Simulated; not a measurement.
# Ca4Sb2, PBEsol: a self-consistent calculation at fixed positions

Program: an electronic-structure code (development build), plane waves with its own PAW datasets. The cell is a known structure type with other elements put in, at an estimated volume. It was generated, and needn't be a real material.

## Input

Lengths are in Å, energies in eV and positions fractional. Keys for the starting density, mixing and convergence are left out.

```yaml
crystal:
  lattice:
    - [0.0, 4.832383, 0.0]
    - [4.832383, 0.0, 0.0]
    - [2.416192, 2.416192, -8.120074]
  atoms:
    - { symbol: Ca, position: [0.5, 0.0, 0.0] }
    - { symbol: Ca, position: [0.0, 0.5, 0.0] }
    - { symbol: Ca, position: [0.328, 0.328, 0.344] }
    - { symbol: Ca, position: [0.672, 0.672, 0.656] }
    - { symbol: Sb, position: [0.135, 0.135, 0.73] }
    - { symbol: Sb, position: [0.865, 0.865, 0.27] }
kpoints:
  mp_grid: { grid: [4, 4, 3], shift: [0.0, 0.0, 0.5] }
magnetization:
  spin_polarized: false
scf:
  occupations: { method: fermi_dirac, width: 0.1407 }
  lower_state_search: "off"
hamiltonian:
  pseudopotentials: { kind: paw }
  xc: pbesol
basis:
  ecutwfc: 420
```

## Result

- Free energy: -19996.5569 eV per cell, -3332.7595 eV per atom (its zero depends on the PAW datasets)
- Energy extrapolated to zero smearing: -19996.5039 eV per cell
- Valence electrons: 70
- k-points at the start of the run: 17
- Spin: not polarised

Electrons near each atom are the smooth valence density's integral over a sphere (radii in Å: Ca 1.40, Sb 1.40). The spheres may overlap, only waves up to 11 Å⁻¹ are summed, and the values aren't ionic charges.

| Atom | Electrons |
|---|---|
| Ca 1 | 8.47 |
| Ca 2 | 8.47 |
| Ca 3 | 8.36 |
| Ca 4 | 8.36 |
| Sb 5 | 13.20 |
| Sb 6 | 13.20 |

Long-wave Fourier components of the smooth valence density, as its integral over the cell times exp(-iG·r), in electrons:

| h k l | d, Å | Re | Im |
|---|---|---|---|
| 0 0 1 | 8.120 | 4.57 | 0.00 |
| 0 1 0 | 4.632 | 8.59 | 0.00 |
| 0 1 1 | 4.632 | 8.59 | 0.00 |
| 1 0 0 | 4.632 | 8.59 | 0.00 |
| 1 0 1 | 4.632 | 8.59 | 0.00 |
| 0 0 2 | 4.060 | -12.7 | 0.00 |
| 0 1 -1 | 3.605 | -4.41 | 0.00 |
| 0 1 2 | 3.605 | -4.41 | 0.00 |
| 1 0 2 | 3.605 | -4.41 | 0.00 |
| 1 0 -1 | 3.605 | -4.41 | 0.00 |
| 1 -1 0 | 3.417 | 19.9 | 0.00 |
| 1 1 1 | 3.417 | 19.9 | 0.00 |
| 1 -1 1 | 3.150 | -20.3 | 0.00 |
| 1 1 0 | 3.150 | -20.3 | 0.00 |

This state isn't known to be the ground state.
